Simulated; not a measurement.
# Mo3, a composed functional: a self-consistent calculation at fixed positions

Program: an electronic-structure code (development build), plane waves with its own PAW datasets. The system is an isolated atom, molecule or cluster in a periodic box.

## Input

Lengths are in Å, energies in eV and positions fractional. Keys for the starting density, mixing and convergence are left out.

```yaml
crystal:
  lattice:
    - [11.239286, 0.0, 0.0]
    - [0.0, 11.239286, 0.0]
    - [0.0, 0.0, 11.239286]
  atoms:
    - { symbol: Mo, position: [0.5, 0.5, 0.5] }
    - { symbol: Mo, position: [0.664220897, 0.5, 0.664220897] }
    - { symbol: Mo, position: [0.5, 0.335779103, 0.664220897] }
kpoints:
  mp_grid: { grid: [1, 1, 1], shift: [0.0, 0.0, 0.0] }
magnetization:
  spin_polarized: false
scf:
  occupations: { method: fermi_dirac }
  lower_state_search: "off"
hamiltonian:
  pseudopotentials: { kind: paw }
  xc: { exchange: r2scan, correlation: pbe }
basis:
  ecutwfc: 500
```

## Result

- Free energy: -14883.0602 eV per cell, -4961.0201 eV per atom (its zero depends on the PAW datasets)
- Energy extrapolated to zero smearing: -14882.8852 eV per cell
- Valence electrons: 42
- k-points at the start of the run: 1
- Spin: not polarised

Electrons near each atom are the smooth valence density's integral over a sphere (radii in Å: Mo 1.40). The spheres may overlap, only waves up to 11 Å⁻¹ are summed, and the values aren't ionic charges.

| Atom | Electrons |
|---|---|
| Mo 1 | 12.37 |
| Mo 2 | 12.37 |
| Mo 3 | 12.37 |

Long-wave Fourier components of the smooth valence density, as its integral over the cell times exp(-iG·r), in electrons:

| h k l | d, Å | Re | Im |
|---|---|---|---|
| 0 0 1 | 11.239 | -27.1 | 22.9 |
| 0 1 0 | 11.239 | -33.6 | -11.5 |
| 1 0 0 | 11.239 | -33.6 | 11.5 |
| 0 1 1 | 7.947 | 31.8 | -10.9 |
| 0 1 -1 | 7.947 | 13.4 | 22.4 |
| 1 0 1 | 7.947 | 13.4 | -22.4 |
| 1 0 -1 | 7.947 | 31.8 | 10.9 |
| 1 1 0 | 7.947 | 26.1 | 0.00 |
| 1 -1 0 | 7.947 | 25.7 | -21.7 |
| 1 1 1 | 6.489 | -18.6 | 11.3 |
| 1 1 -1 | 6.489 | -18.6 | -11.3 |
| 1 -1 1 | 6.489 | -1.12 | 21.7 |
| 1 -1 -1 | 6.489 | -35.9 | -0.02 |
| 0 0 2 | 5.620 | 1.02 | -20.7 |

This state isn't known to be the ground state.
